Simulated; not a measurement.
# Gd2O2I2, r2SCAN: a self-consistent calculation at fixed positions

Program: an electronic-structure code (development build), plane waves with its own PAW datasets. The cell is a known structure type with other elements put in, at an estimated volume. It was generated, and needn't be a real material.

## Input

Lengths are in Å, energies in eV and positions fractional. Keys for the starting density, mixing and convergence are left out.

```yaml
crystal:
  lattice:
    - [3.943284, 0.0, 0.0]
    - [0.0, 3.943284, 0.0]
    - [0.0, 0.0, 9.071628]
  atoms:
    - { symbol: Gd, position: [0.0, 0.5, 0.12] }
    - { symbol: Gd, position: [0.5, 0.0, 0.88] }
    - { symbol: O, position: [0.0, 0.0, 0.0] }
    - { symbol: O, position: [0.5, 0.5, 0.0] }
    - { symbol: I, position: [0.0, 0.5, 0.675] }
    - { symbol: I, position: [0.5, 0.0, 0.325] }
kpoints:
  mp_grid: { grid: [5, 5, 2], shift: [0.5, 0.5, 0.5] }
magnetization:
  spin_polarized: false
scf:
  occupations: { method: methfessel_paxton, width: 0.0176 }
hamiltonian:
  pseudopotentials: { kind: paw }
  xc: r2scan
basis:
  ecutwfc: 500
```

## Result

- Free energy: -34880.5213 eV per cell, -5813.4202 eV per atom (its zero depends on the PAW datasets)
- Energy extrapolated to zero smearing: -34880.5212 eV per cell
- Valence electrons: 82
- k-points at the start of the run: 25 (the crystal's symmetry wasn't imposed)
- Spin: not polarised

Electrons near each atom are the smooth valence density's integral over a sphere (radii in Å: Gd 1.40, O 0.95, I 1.40). The spheres may overlap, only waves up to 11 Å⁻¹ are summed, and the values aren't ionic charges.

| Atom | Electrons |
|---|---|
| Gd 1 | 15.89 |
| Gd 2 | 15.89 |
| O 3 | 5.78 |
| O 4 | 5.78 |
| I 5 | 15.15 |
| I 6 | 15.15 |

Long-wave Fourier components of the smooth valence density, as its integral over the cell times exp(-iG·r), in electrons:

| h k l | d, Å | Re | Im |
|---|---|---|---|
| 0 0 1 | 9.072 | 21.5 | 0.00 |
| 0 0 2 | 4.536 | -3.03 | 0.00 |
| 0 1 0 | 3.943 | 0.00 | -0.02 |
| 1 0 0 | 3.943 | 0.00 | -0.02 |
| 0 1 1 | 3.616 | 0.00 | -4.50 |
| 0 1 -1 | 3.616 | 0.00 | 4.47 |
| 1 0 1 | 3.616 | 0.00 | 4.47 |
| 1 0 -1 | 3.616 | 0.00 | -4.50 |
| 0 0 3 | 3.024 | 15.7 | 0.00 |
| 0 1 2 | 2.976 | 0.00 | 37.0 |
| 0 1 -2 | 2.976 | 0.00 | -37.1 |
| 1 0 2 | 2.976 | 0.00 | -37.1 |
| 1 0 -2 | 2.976 | 0.00 | 37.0 |
| 1 1 0 | 2.788 | -29.8 | 0.00 |

This state isn't known to be the ground state.
